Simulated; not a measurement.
# F6FeSn, r2SCAN: a self-consistent calculation at fixed positions

Program: an electronic-structure code (development build), plane waves with its own PAW datasets. The cell is strained, with displaced atoms. It was generated, and needn't be a real material.

## Input

Lengths are in Å, energies in eV and positions fractional. Keys for the starting density, mixing and convergence are left out.

```yaml
crystal:
  lattice:
    - [5.155836, -0.067227, -0.055869]
    - [-2.636138, 4.695234, 0.085015]
    - [-2.647021, 1.646115, 4.622431]
  atoms:
    - { symbol: F, position: [0.421806, 0.983191, 0.245044] }
    - { symbol: F, position: [0.026055, 0.178603, 0.25912] }
    - { symbol: F, position: [0.817168, 0.586896, 0.237585] }
    - { symbol: F, position: [0.576423, 0.028364, 0.74931] }
    - { symbol: F, position: [0.948878, 0.790451, 0.723323] }
    - { symbol: F, position: [0.199051, 0.419534, 0.766522] }
    - { symbol: Fe, position: [0.456589, 0.465507, 0.503237] }
    - { symbol: Sn, position: [0.018671, 0.99913, 0.009605] }
kpoints:
  mp_grid: { grid: [4, 4, 4], shift: [0.5, 0.5, 0.5] }
magnetization:
  spin_polarized: false
scf:
  occupations: { method: cold, width: 0.0103 }
  lower_state_search: "off"
hamiltonian:
  pseudopotentials: { kind: paw }
  xc: r2scan
basis:
  ecutwfc: 500
```

## Result

- Free energy: -15381.1109 eV per cell, -1922.6389 eV per atom (its zero depends on the PAW datasets)
- Energy extrapolated to zero smearing: -15381.1109 eV per cell
- Valence electrons: 72
- k-points at the start of the run: 32
- Spin: not polarised

Electrons near each atom are the smooth valence density's integral over a sphere (radii in Å: F 0.96, Fe 1.40, Sn 1.40). The spheres may overlap, only waves up to 11 Å⁻¹ are summed, and the values aren't ionic charges.

| Atom | Electrons |
|---|---|
| F 1 | 6.77 |
| F 2 | 6.72 |
| F 3 | 6.73 |
| F 4 | 6.70 |
| F 5 | 6.67 |
| F 6 | 6.72 |
| Fe 7 | 14.58 |
| Sn 8 | 12.80 |

Long-wave Fourier components of the smooth valence density, as its integral over the cell times exp(-iG·r), in electrons:

| h k l | d, Å | Re | Im |
|---|---|---|---|
| 0 0 1 | 4.574 | -3.04 | -0.40 |
| 0 1 0 | 4.379 | 3.23 | -2.56 |
| 1 -1 -1 | 4.367 | 2.54 | -0.93 |
| 1 0 0 | 4.236 | 3.04 | -3.94 |
| 0 1 1 | 3.899 | 17.0 | -0.07 |
| 1 0 -1 | 3.752 | 17.4 | 3.48 |
| 1 -1 0 | 3.744 | 18.8 | -1.15 |
| 1 -1 -2 | 2.783 | 24.8 | 1.60 |
| 0 1 -1 | 2.730 | 19.7 | 3.53 |
| 1 0 1 | 2.711 | 18.9 | 0.10 |
| 1 -2 -1 | 2.690 | 3.71 | -0.60 |
| 1 1 0 | 2.631 | 1.30 | 5.14 |
| 2 -1 -1 | 2.577 | 4.94 | 1.84 |
| 0 1 2 | 2.390 | -4.77 | -3.13 |

This state isn't known to be the ground state.
